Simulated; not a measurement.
# Pd3V, r2SCAN: a self-consistent calculation at fixed positions

Program: an electronic-structure code (development build), plane waves with its own PAW datasets. The cell matches entry 2311010 of the Crystallography Open Database, at 1.008 times its volume per atom.

## Input

Lengths are in Å, energies in eV and positions fractional. Keys for the starting density, mixing and convergence are left out.

```yaml
crystal:
  lattice:
    - [0.0, 3.857759, 0.0]
    - [3.857759, 0.0, 0.0]
    - [1.92888, 1.92888, -3.887342]
  atoms:
    - { symbol: Pd, position: [0.5, 0.5, 0.0] }
    - { symbol: Pd, position: [0.75, 0.25, 0.5] }
    - { symbol: Pd, position: [0.25, 0.75, 0.5] }
    - { symbol: V, position: [0.0, 0.0, 0.0] }
kpoints:
  mp_grid: { grid: [5, 5, 5], shift: [0.0, 0.0, 0.5] }
magnetization:
  spin_polarized: false
scf:
  occupations: { method: gaussian, width: 0.0283 }
  lower_state_search: "off"
hamiltonian:
  pseudopotentials: { kind: paw }
  xc: r2scan
basis:
  ecutwfc: 500
```

## Result

- Free energy: -23875.2776 eV per cell, -5968.8194 eV per atom (its zero depends on the PAW datasets)
- Energy extrapolated to zero smearing: -23875.2766 eV per cell
- Valence electrons: 67
- k-points at the start of the run: 18
- Spin: not polarised

Electrons near each atom are the smooth valence density's integral over a sphere (radii in Å: Pd 1.40, V 1.40). The spheres may overlap, only waves up to 11 Å⁻¹ are summed, and the values aren't ionic charges.

| Atom | Electrons |
|---|---|
| Pd 1 | 17.50 |
| Pd 2 | 17.49 |
| Pd 3 | 17.49 |
| V 4 | 12.04 |

Long-wave Fourier components of the smooth valence density, as the integral over the cell of the density times exp(-iG·r), in electrons:

| h k l | d, Å | Re | Im |
|---|---|---|---|
| 0 0 1 | 3.887 | -4.08 | 0.00 |
| 0 1 0 | 3.456 | -3.82 | 0.00 |
| 1 0 0 | 3.456 | -3.82 | 0.00 |
| 0 1 1 | 3.456 | -3.82 | 0.00 |
| 1 0 1 | 3.456 | -3.82 | 0.00 |
| 1 1 1 | 2.728 | -3.07 | 0.00 |
| 1 -1 0 | 2.728 | -3.07 | 0.00 |
| 1 1 0 | 2.233 | 32.1 | 0.00 |
| 1 1 2 | 2.233 | 32.1 | 0.00 |
| 1 -1 1 | 2.233 | 32.1 | 0.00 |
| 1 -1 -1 | 2.233 | 32.1 | 0.00 |
| 0 1 2 | 2.151 | -2.11 | 0.00 |
| 0 1 -1 | 2.151 | -2.11 | 0.00 |
| 1 0 2 | 2.151 | -2.11 | 0.00 |

This state isn't known to be the ground state.
